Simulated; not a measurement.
# Co3BPr, RPBE: a self-consistent calculation at fixed positions

Program: an electronic-structure code (development build), plane waves with its own PAW datasets. The cell is a known structure type with other elements put in, at an estimated volume. It was generated, and needn't be a real material.

## Input

Lengths are in Å, energies in eV and positions fractional. Keys for the starting density, mixing and convergence are left out.

```yaml
crystal:
  lattice:
    - [3.728487, 0.0, 0.0]
    - [0.0, 3.728487, 0.0]
    - [0.0, 0.0, 4.723373]
  atoms:
    - { symbol: Co, position: [0.0, 0.5, 0.5] }
    - { symbol: Co, position: [0.5, 0.0, 0.5] }
    - { symbol: B, position: [0.5, 0.5, 0.665] }
    - { symbol: Pr, position: [0.0, 0.0, 0.0] }
    - { symbol: Co, position: [0.5, 0.5, 0.1076] }
kpoints:
  mp_grid: { grid: [5, 5, 4], shift: [0.5, 0.5, 0.0] }
magnetization:
  spin_polarized: false
scf:
  occupations: { method: gaussian, width: 0.1201 }
  lower_state_search: "off"
hamiltonian:
  pseudopotentials: { kind: paw }
  xc: rpbe
basis:
  ecutwfc: 420
```

## Result

- Free energy: -22495.2524 eV per cell, -4499.0505 eV per atom (its zero depends on the PAW datasets)
- Energy extrapolated to zero smearing: -22495.2298 eV per cell
- Valence electrons: 67
- k-points at the start of the run: 18
- Spin: not polarised

Electrons near each atom are the smooth valence density's integral over a sphere (radii in Å: Co 1.39, B 1.15, Pr 1.40). The spheres may overlap, only waves up to 11 Å⁻¹ are summed, and the values aren't ionic charges.

| Atom | Electrons |
|---|---|
| Co 1 | 17.06 |
| Co 2 | 17.06 |
| B 3 | 3.09 |
| Pr 4 | 10.72 |
| Co 5 | 16.97 |

Long-wave Fourier components of the smooth valence density, as its integral over the cell times exp(-iG·r), in electrons:

| h k l | d, Å | Re | Im |
|---|---|---|---|
| 0 0 1 | 4.723 | -10.4 | -7.41 |
| 0 1 0 | 3.728 | -8.39 | 0.00 |
| 1 0 0 | 3.728 | -8.39 | 0.00 |
| 0 1 1 | 2.927 | -3.71 | 6.60 |
| 0 1 -1 | 2.927 | -3.71 | -6.60 |
| 1 0 1 | 2.927 | -3.71 | 6.60 |
| 1 0 -1 | 2.927 | -3.71 | -6.60 |
| 1 1 0 | 2.636 | -6.09 | 0.00 |
| 1 -1 0 | 2.636 | -6.09 | 0.00 |
| 0 0 2 | 2.362 | 27.4 | -11.4 |
| 1 1 1 | 2.302 | 32.7 | -6.01 |
| 1 1 -1 | 2.302 | 32.7 | 6.01 |
| 1 -1 1 | 2.302 | 32.7 | -6.01 |
| 1 -1 -1 | 2.302 | 32.7 | 6.01 |

This state isn't known to be the ground state.
